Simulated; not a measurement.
# O8Be4BaSr, r2SCAN: a self-consistent calculation at fixed positions

Program: an electronic-structure code (development build), plane waves with its own PAW datasets. The cell is a known structure type with other elements put in, then strained and with its atoms displaced. It was generated, and needn't be a real material.

## Input

Lengths are in Å, energies in eV and positions fractional. Keys for the starting density, mixing and convergence are left out.

```yaml
crystal:
  lattice:
    - [5.196121, -0.019572, 0.024952]
    - [-2.615011, 4.534023, -0.015204]
    - [0.03709, -0.004681, 7.751455]
  atoms:
    - { symbol: O, position: [0.37476, 0.697594, 0.978642] }
    - { symbol: O, position: [0.658635, 0.304919, 0.019688] }
    - { symbol: O, position: [0.38453, 0.019269, 0.25902] }
    - { symbol: O, position: [0.994698, 0.291268, 0.29984] }
    - { symbol: O, position: [0.593766, 0.629455, 0.287862] }
    - { symbol: O, position: [0.020157, 0.701807, 0.725984] }
    - { symbol: O, position: [0.677853, 0.006241, 0.750179] }
    - { symbol: O, position: [0.321972, 0.325373, 0.712623] }
    - { symbol: Be, position: [0.358317, 0.695963, 0.235382] }
    - { symbol: Be, position: [0.306944, 0.652214, 0.788305] }
    - { symbol: Be, position: [0.697113, 0.34334, 0.767114] }
    - { symbol: Be, position: [0.658653, 0.343351, 0.220333] }
    - { symbol: Ba, position: [0.959836, 0.010133, 0.981001] }
    - { symbol: Sr, position: [0.973615, 0.985135, 0.509189] }
kpoints:
  mp_grid: { grid: [4, 4, 3], shift: [0.5, 0.0, 0.0] }
magnetization:
  spin_polarized: false
scf:
  occupations: { method: fermi_dirac }
  lower_state_search: "off"
hamiltonian:
  pseudopotentials: { kind: paw }
  xc: r2scan
basis:
  ecutwfc: 500
```

## Result

- Free energy: -14446.9251 eV per cell, -1031.9232 eV per atom (its zero depends on the PAW datasets)
- Energy extrapolated to zero smearing: -14446.6525 eV per cell
- Valence electrons: 76
- k-points at the start of the run: 24
- Spin: not polarised

Electrons near each atom are the smooth valence density's integral over a sphere (radii in Å: O 0.95, Be 1.31, Ba 1.40, Sr 1.40). The spheres may overlap, only waves up to 11 Å⁻¹ are summed, and the values aren't ionic charges.

| Atom | Electrons |
|---|---|
| O 1 | 5.61 |
| O 2 | 5.58 |
| O 3 | 5.66 |
| O 4 | 5.52 |
| O 5 | 5.71 |
| O 6 | 5.68 |
| O 7 | 5.67 |
| O 8 | 5.58 |
| Be 9 | 3.59 |
| Be 10 | 3.64 |
| Be 11 | 2.41 |
| Be 12 | 3.74 |
| Ba 13 | 7.45 |
| Sr 14 | 8.19 |

Long-wave Fourier components of the smooth valence density, as its integral over the cell times exp(-iG·r), in electrons:

| h k l | d, Å | Re | Im |
|---|---|---|---|
| 0 0 1 | 7.751 | 6.41 | 1.76 |
| 0 1 0 | 4.524 | 8.73 | -1.40 |
| 1 -1 0 | 4.521 | 5.56 | 5.18 |
| 1 0 0 | 4.491 | 1.33 | 2.24 |
| 1 -1 1 | 3.920 | -7.67 | 1.91 |
| 0 1 -1 | 3.909 | 0.28 | -1.53 |
| 0 1 1 | 3.905 | -5.95 | 1.85 |
| 1 0 1 | 3.899 | -7.27 | 6.58 |
| 1 -1 -1 | 3.890 | -8.82 | -0.38 |
| 0 0 2 | 3.876 | -10.8 | 2.80 |
| 1 0 -1 | 3.873 | -9.20 | -3.45 |
| 1 -1 2 | 2.955 | -2.10 | 0.37 |
| 1 0 2 | 2.945 | 4.53 | 2.91 |
| 0 1 -2 | 2.945 | 5.17 | 1.00 |

This state isn't known to be the ground state.
